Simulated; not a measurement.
# Ge2Lu2Au2, r2SCAN: a self-consistent calculation at fixed positions

Program: an electronic-structure code (development build), plane waves with its own PAW datasets. The cell is strained, with displaced atoms. It was generated, and needn't be a real material.

## Input

Lengths are in Å, energies in eV and positions fractional. Keys for the starting density, mixing and convergence are left out.

```yaml
crystal:
  lattice:
    - [4.513368, 0.055615, 0.157959]
    - [-2.20852, 3.829114, -0.14669]
    - [0.256697, -0.127057, 6.868342]
  atoms:
    - { symbol: Ge, position: [0.329464, 0.643141, 0.303328] }
    - { symbol: Ge, position: [0.665631, 0.322455, 0.790416] }
    - { symbol: Lu, position: [0.987289, 0.983851, 0.003406] }
    - { symbol: Lu, position: [0.01376, 0.993633, 0.495769] }
    - { symbol: Au, position: [0.326966, 0.688587, 0.700311] }
    - { symbol: Au, position: [0.657809, 0.336039, 0.190994] }
kpoints:
  mp_grid: { grid: [5, 5, 3], shift: [0.5, 0.5, 0.5] }
magnetization:
  spin_polarized: false
scf:
  occupations: { method: cold, width: 0.0147 }
  lower_state_search: "off"
hamiltonian:
  pseudopotentials: { kind: paw }
  xc: r2scan
basis:
  ecutwfc: 500
```

## Result

- Free energy: -64424.7692 eV per cell, -10737.4615 eV per atom (its zero depends on the PAW datasets)
- Energy extrapolated to zero smearing: -64424.7692 eV per cell
- Valence electrons: 116
- k-points at the start of the run: 38
- Spin: not polarised

Electrons near each atom are the smooth valence density's integral over a sphere (radii in Å: Ge 1.40, Lu 1.40, Au 1.40). The spheres may overlap, only waves up to 11 Å⁻¹ are summed, and the values aren't ionic charges.

| Atom | Electrons |
|---|---|
| Ge 1 | 13.13 |
| Ge 2 | 13.11 |
| Lu 3 | 22.87 |
| Lu 4 | 22.88 |
| Au 5 | 18.07 |
| Au 6 | 18.06 |

Long-wave Fourier components of the smooth valence density, as the integral over the cell of the density times exp(-iG·r), in electrons:

| h k l | d, Å | Re | Im |
|---|---|---|---|
| 0 0 1 | 6.852 | -0.04 | -0.46 |
| 1 0 0 | 3.934 | 13.8 | -1.00 |
| 0 1 0 | 3.854 | 14.5 | 2.48 |
| 1 -1 0 | 3.844 | 13.1 | -3.84 |
| 1 0 1 | 3.480 | 3.49 | 15.6 |
| 1 -1 1 | 3.474 | -2.52 | -16.2 |
| 0 0 2 | 3.426 | -0.63 | -4.69 |
| 0 1 -1 | 3.414 | 5.05 | -14.0 |
| 1 0 -1 | 3.348 | -4.06 | 16.1 |
| 0 1 1 | 3.307 | -4.88 | -9.10 |
| 1 -1 -1 | 3.242 | 3.23 | -5.23 |
| 1 -1 2 | 2.667 | 44.5 | 0.69 |
| 1 0 2 | 2.643 | 48.7 | 2.24 |
| 0 1 -2 | 2.609 | 46.7 | 1.95 |

This state isn't known to be the ground state.
